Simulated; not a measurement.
# F6FeNb, PBE: a self-consistent calculation at fixed positions

Program: an electronic-structure code (development build), plane waves with its own PAW datasets. The cell is strained, with displaced atoms. It was generated, and needn't be a real material.

## Input

Lengths are in Å, energies in eV and positions fractional. Keys for the starting density, mixing and convergence are left out.

```yaml
crystal:
  lattice:
    - [5.48077, 0.07697, -0.035439]
    - [-2.673727, 4.856205, -0.022143]
    - [-2.748835, 1.553243, 4.669517]
  atoms:
    - { symbol: F, position: [0.330051, 0.249331, 0.246167] }
    - { symbol: F, position: [0.739522, 0.834977, 0.253875] }
    - { symbol: F, position: [0.175304, 0.638657, 0.284494] }
    - { symbol: F, position: [0.63221, 0.728346, 0.732608] }
    - { symbol: F, position: [0.285735, 0.183585, 0.752363] }
    - { symbol: F, position: [0.827608, 0.355074, 0.745023] }
    - { symbol: Fe, position: [0.996595, 0.995424, 0.00031], spin: 3.0 }
    - { symbol: Nb, position: [0.489933, 0.507364, 0.488091], spin: 0.0 }
kpoints:
  mp_grid: { grid: [4, 4, 4], shift: [0.0, 0.0, 0.0] }
magnetization:
  spin_polarized: true
scf:
  occupations: { method: tetrahedron }
  lower_state_search: "off"
hamiltonian:
  pseudopotentials: { kind: paw }
  xc: pbe
basis:
  ecutwfc: 420
```

## Result

- Free energy: -13886.6882 eV per cell, -1735.8360 eV per atom (its zero depends on the PAW datasets)
- Valence electrons: 71
- Spin: collinear
- Total spin moment of the cell: about 3.0 μB

Electrons near each atom are the smooth valence density's integral over a sphere (radii in Å: F 0.96, Fe 1.40, Nb 1.40). The spheres may overlap, only waves up to 11 Å⁻¹ are summed, and the values aren't ionic charges. The spin moments are the program's own, from other spheres that don't overlap.

| Atom | Electrons | Spin moment, μB |
|---|---|---|
| F 1 | 6.72 | 0.03 |
| F 2 | 6.72 | 0.02 |
| F 3 | 6.80 | 0.02 |
| F 4 | 6.75 | 0.00 |
| F 5 | 6.73 | 0.01 |
| F 6 | 6.73 | 0.03 |
| Fe 7 | 15.11 | 3.21 |
| Nb 8 | 12.12 | -0.29 |

Long-wave Fourier components of the smooth valence density, as its integral over the cell times exp(-iG·r), in electrons:

| h k l | d, Å | Re | Im |
|---|---|---|---|
| 0 0 1 | 4.664 | 2.02 | -0.55 |
| 0 1 0 | 4.642 | 1.20 | 0.18 |
| 1 0 0 | 4.545 | 0.88 | -1.05 |
| 1 -1 -1 | 4.481 | 2.03 | -0.48 |
| 1 0 -1 | 4.016 | 29.4 | 2.29 |
| 0 1 1 | 3.979 | 30.2 | -2.75 |
| 1 -1 0 | 3.910 | 29.3 | 1.43 |
| 0 1 -1 | 2.868 | 11.1 | -0.84 |
| 1 1 0 | 2.837 | 3.53 | 0.54 |
| 1 -1 -2 | 2.816 | 9.56 | 2.02 |
| 1 0 1 | 2.809 | 9.48 | -0.47 |
| 1 -2 -1 | 2.769 | 4.65 | 0.90 |
| 2 -1 -1 | 2.739 | 4.21 | 1.30 |
| 1 1 -1 | 2.447 | -13.1 | -0.45 |

This state isn't known to be the ground state.
